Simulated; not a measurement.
# CrCeLi2O2, PBE: a self-consistent calculation at fixed positions

Program: an electronic-structure code (development build), plane waves with its own PAW datasets. The cell is a known structure type with other elements put in, at an estimated volume. It was generated, and needn't be a real material.

## Input

Lengths are in Å, energies in eV and positions fractional. Keys for the starting density, mixing and convergence are left out.

```yaml
crystal:
  lattice:
    - [0.0, 3.98634463, 0.0]
    - [3.98634463, 0.0, 0.0]
    - [1.99317181, 1.99317181, -5.01678685]
  atoms:
    - { symbol: Cr, position: [0.0, 0.0, 0.0] }
    - { symbol: Ce, position: [0.581, 0.581, 0.838] }
    - { symbol: Li, position: [0.266, 0.766, 0.468] }
    - { symbol: Li, position: [0.766, 0.266, 0.468] }
    - { symbol: O, position: [0.833, 0.833, 0.334] }
    - { symbol: O, position: [0.159, 0.159, 0.682] }
kpoints:
  mp_grid: { grid: [5, 5, 4], shift: [0.5, 0.5, 0.5] }
magnetization:
  spin_polarized: true
scf:
  occupations: { method: fermi_dirac, width: 0.0301 }
hamiltonian:
  pseudopotentials: { kind: paw }
  xc: pbe
basis:
  ecutwfc: 420
```

## Result

- Free energy: -11497.8640 eV per cell, -1916.3107 eV per atom (its zero depends on the PAW datasets)
- Energy extrapolated to zero smearing: -11497.8558 eV per cell
- Valence electrons: 44
- k-points at the start of the run: 30
- Spin: collinear
- Total spin moment of the cell: about 2.0 μB

Electrons near each atom are the smooth valence density's integral over a sphere (radii in Å: Cr 1.40, Ce 1.40, Li 1.40, O 0.95). The spheres may overlap, only waves up to 11 Å⁻¹ are summed, and the values aren't ionic charges. The spin moments are the program's own, from other spheres that don't overlap.

| Atom | Electrons | Spin moment, μB |
|---|---|---|
| Cr 1 | 15.49 | 0.45 |
| Ce 2 | 9.59 | 0.82 |
| Li 3 | 3.08 | 0.02 |
| Li 4 | 3.08 | 0.02 |
| O 5 | 5.79 | -0.01 |
| O 6 | 5.83 | 0.01 |

Long-wave Fourier components of the smooth valence density, as its integral over the cell times exp(-iG·r), in electrons:

| h k l | d, Å | Re | Im |
|---|---|---|---|
| 0 0 1 | 5.017 | 6.84 | 6.38 |
| 0 1 0 | 3.705 | 10.3 | 3.26 |
| 0 1 1 | 3.705 | 10.3 | -3.26 |
| 1 0 0 | 3.705 | 10.3 | 3.26 |
| 1 0 1 | 3.705 | 10.3 | -3.26 |
| 1 -1 0 | 2.819 | 17.9 | 0.00 |
| 1 1 1 | 2.819 | 17.9 | 0.00 |
| 0 1 -1 | 2.562 | 0.40 | 2.83 |
| 1 0 -1 | 2.562 | 0.40 | 2.83 |
| 0 1 2 | 2.562 | 0.40 | -2.83 |
| 1 0 2 | 2.562 | 0.40 | -2.83 |
| 0 0 2 | 2.508 | 5.76 | 4.78 |
| 1 1 0 | 2.457 | 9.22 | -3.53 |
| 1 1 2 | 2.457 | 9.22 | 3.53 |

This state isn't known to be the ground state. An open f shell has many self-consistent states, and a run often ends in a higher one.
